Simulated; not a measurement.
# NiTa, r2SCANh: a self-consistent calculation at fixed positions

Program: an electronic-structure code (development build), plane waves with its own PAW datasets. The cell is a known structure type with other elements put in, at an estimated volume. It was generated, and needn't be a real material.

## Input

Lengths are in Å, energies in eV and positions fractional. Keys for the starting density, mixing and convergence are left out.

```yaml
crystal:
  lattice:
    - [2.986348, 0.0, 0.0]
    - [0.0, 2.986348, 0.0]
    - [0.0, 0.0, 3.315013]
  atoms:
    - { symbol: Ni, position: [0.0, 0.0, 0.0] }
    - { symbol: Ta, position: [0.5, 0.5, 0.5] }
kpoints:
  mp_grid: { grid: [4, 4, 4], shift: [0, 0, 0] }
magnetization:
  spin_polarized: false
scf:
  occupations: { method: fermi_dirac }
hamiltonian:
  pseudopotentials: { kind: paw }
  xc: r2scanh
basis:
  ecutwfc: 500
```

## Result

The hybrid ran on the mesh above. Its free energy and density were then corrected to a 6×6×5 mesh, by adding the change that an r2SCAN run showed between the two meshes.

- Free energy: -15786.5891 eV per cell, -7893.2946 eV per atom (its zero depends on the PAW datasets)
- Valence electrons: 31
- k-points at the start of the run: 18
- Spin: not polarised

Electrons near each atom are the smooth valence density's integral over a sphere (radii in Å: Ni 1.38, Ta 1.40). The spheres may overlap, only waves up to 11 Å⁻¹ are summed, and the values aren't ionic charges.

| Atom | Electrons |
|---|---|
| Ni 1 | 18.01 |
| Ta 2 | 11.16 |

Long-wave Fourier components of the smooth valence density, as the integral over the cell of the density times exp(-iG·r), in electrons:

| h k l | d, Å | Re | Im |
|---|---|---|---|
| 0 0 1 | 3.315 | 6.99 | 0.00 |
| 0 1 0 | 2.986 | 7.21 | 0.00 |
| 1 0 0 | 2.986 | 7.21 | 0.00 |
| 0 1 1 | 2.219 | 15.5 | 0.00 |
| 0 1 -1 | 2.219 | 15.5 | 0.00 |
| 1 0 1 | 2.219 | 15.5 | 0.00 |
| 1 0 -1 | 2.219 | 15.5 | 0.00 |
| 1 1 0 | 2.112 | 14.7 | 0.00 |
| 1 -1 0 | 2.112 | 14.7 | 0.00 |
| 1 1 1 | 1.781 | 6.74 | 0.00 |
| 1 1 -1 | 1.781 | 6.74 | 0.00 |
| 1 -1 1 | 1.781 | 6.74 | 0.00 |
| 1 -1 -1 | 1.781 | 6.74 | 0.00 |
| 0 0 2 | 1.657 | 11.0 | 0.00 |

This state isn't known to be the ground state. Spin polarisation was switched off, and a magnetic state may lie much lower.
